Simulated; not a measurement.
# YBaFe2O5, PBE: a self-consistent calculation at fixed positions

Program: an electronic-structure code (development build), plane waves with its own PAW datasets. The cell is strained, with displaced atoms. It was generated, and needn't be a real material.

## Input

Lengths are in Å, energies in eV and positions fractional. Keys for the starting density, mixing and convergence are left out.

```yaml
crystal:
  lattice:
    - [3.886973, 0.010356, 0.03699]
    - [0.010304, 3.887306, 0.021026]
    - [0.071145, 0.040647, 7.438826]
  atoms:
    - { symbol: "Y", position: [0.957631, 0.978456, 0.492832] }
    - { symbol: Ba, position: [0.003469, 0.002304, 0.97808] }
    - { symbol: Fe, position: [0.492908, 0.476968, 0.263794] }
    - { symbol: Fe, position: [0.522297, 0.480585, 0.716138] }
    - { symbol: O, position: [0.490364, 0.515477, 0.018697] }
    - { symbol: O, position: [0.511233, 0.983551, 0.32548] }
    - { symbol: O, position: [0.481761, 0.983949, 0.69188] }
    - { symbol: O, position: [0.985849, 0.504933, 0.291726] }
    - { symbol: O, position: [0.026653, 0.499755, 0.686006] }
kpoints:
  mp_grid: { grid: [5, 5, 3], shift: [0.5, 0.5, 0.5] }
magnetization:
  spin_polarized: false
scf:
  occupations: { method: gaussian, width: 0.0117 }
  lower_state_search: "off"
hamiltonian:
  pseudopotentials: { kind: paw }
  xc: pbe
basis:
  ecutwfc: 420
```

## Result

- Free energy: -21601.5323 eV per cell, -2400.1703 eV per atom (its zero depends on the PAW datasets)
- Energy extrapolated to zero smearing: -21601.5316 eV per cell
- Valence electrons: 83
- k-points at the start of the run: 38
- Spin: not polarised

Electrons near each atom are the smooth valence density's integral over a sphere (radii in Å: Y 1.40, Ba 1.40, Fe 1.40, O 0.95). The spheres may overlap, only waves up to 11 Å⁻¹ are summed, and the values aren't ionic charges.

| Atom | Electrons |
|---|---|
| Y 1 | 9.01 |
| Ba 2 | 7.41 |
| Fe 3 | 16.45 |
| Fe 4 | 16.17 |
| O 5 | 5.64 |
| O 6 | 5.70 |
| O 7 | 5.69 |
| O 8 | 5.68 |
| O 9 | 5.69 |

Long-wave Fourier components of the smooth valence density, as the integral over the cell of the density times exp(-iG·r), in electrons:

| h k l | d, Å | Re | Im |
|---|---|---|---|
| 0 0 1 | 7.438 | -8.50 | -0.26 |
| 0 1 0 | 3.887 | -18.8 | -0.87 |
| 1 0 0 | 3.886 | -19.1 | 1.98 |
| 0 0 2 | 3.719 | -22.3 | -2.68 |
| 1 0 1 | 3.472 | -2.14 | -1.34 |
| 0 1 1 | 3.460 | -3.79 | 1.09 |
| 0 1 -1 | 3.430 | -3.69 | -1.88 |
| 1 0 -1 | 3.418 | -1.82 | -2.78 |
| 1 1 0 | 2.756 | 16.1 | 2.86 |
| 1 -1 0 | 2.741 | 16.1 | -1.76 |
| 1 0 2 | 2.713 | 21.6 | 3.55 |
| 0 1 2 | 2.702 | 23.8 | 9.27 |
| 0 1 -2 | 2.673 | 24.3 | -3.19 |
| 1 0 -2 | 2.662 | 22.6 | -2.76 |

This state isn't known to be the ground state. Spin polarisation was switched off, and a magnetic state may lie much lower.
